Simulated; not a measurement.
# O2RuH4Cl2, a composed functional: a self-consistent calculation at fixed positions

Program: an electronic-structure code (development build), plane waves with its own PAW datasets. The cell is a known structure type with other elements put in, at an estimated volume. It was generated, and needn't be a real material.

## Input

Lengths are in Å, energies in eV and positions fractional. Keys for the starting density, mixing and convergence are left out.

```yaml
crystal:
  lattice:
    - [3.68806, 4.273063, 0.0]
    - [3.68806, -4.273063, 0.0]
    - [0.522392, 0.0, -3.625175]
  atoms:
    - { symbol: O, position: [0.2419, 0.7581, 0.0] }
    - { symbol: O, position: [0.7581, 0.2419, 0.0] }
    - { symbol: Ru, position: [0.0, 0.0, 0.0] }
    - { symbol: H, position: [0.3866, 0.7704, 0.8558] }
    - { symbol: H, position: [0.2296, 0.6134, 0.1442] }
    - { symbol: H, position: [0.6134, 0.2296, 0.1442] }
    - { symbol: H, position: [0.7704, 0.3866, 0.8558] }
    - { symbol: Cl, position: [0.2381, 0.2381, 0.4396] }
    - { symbol: Cl, position: [0.7619, 0.7619, 0.5604] }
kpoints:
  mp_grid: { grid: [3, 3, 5], shift: [0.5, 0.5, 0.0] }
magnetization:
  spin_polarized: false
scf:
  occupations: { method: fermi_dirac }
  lower_state_search: "off"
hamiltonian:
  pseudopotentials: { kind: paw }
  xc: { exchange: r2scan, correlation: pbesol }
basis:
  ecutwfc: 500
```

## Result

- Free energy: -9278.1013 eV per cell, -1030.9001 eV per atom (its zero depends on the PAW datasets)
- Energy extrapolated to zero smearing: -9278.1009 eV per cell
- Valence electrons: 46
- k-points at the start of the run: 16
- Spin: not polarised

Electrons near each atom are the smooth valence density's integral over a sphere (radii in Å: O 0.95, Ru 1.40, H 0.66, Cl 1.28). The spheres may overlap, only waves up to 11 Å⁻¹ are summed, and the values aren't ionic charges.

| Atom | Electrons |
|---|---|
| O 1 | 6.16 |
| O 2 | 6.16 |
| Ru 3 | 14.97 |
| H 4 | 1.18 |
| H 5 | 1.18 |
| H 6 | 1.18 |
| H 7 | 1.18 |
| Cl 8 | 6.27 |
| Cl 9 | 6.27 |

Long-wave Fourier components of the smooth valence density, as its integral over the cell times exp(-iG·r), in electrons:

| h k l | d, Å | Re | Im |
|---|---|---|---|
| 0 1 0 | 5.551 | 14.0 | 0.00 |
| 1 0 0 | 5.551 | 14.0 | 0.00 |
| 1 -1 0 | 4.273 | 9.68 | 0.00 |
| 1 1 0 | 3.650 | 13.7 | 0.00 |
| 0 0 1 | 3.625 | 14.3 | 0.00 |
| 0 1 1 | 3.198 | 6.59 | 0.00 |
| 1 0 1 | 3.198 | 6.59 | 0.00 |
| 0 1 -1 | 2.895 | 11.7 | 0.00 |
| 1 0 -1 | 2.895 | 11.7 | 0.00 |
| 1 1 1 | 2.778 | 24.6 | 0.00 |
| 0 2 0 | 2.776 | -6.55 | 0.00 |
| 2 0 0 | 2.776 | -6.55 | 0.00 |
| 1 -1 1 | 2.764 | -6.22 | 0.00 |
| 1 -1 -1 | 2.764 | -6.22 | 0.00 |

This state isn't known to be the ground state.
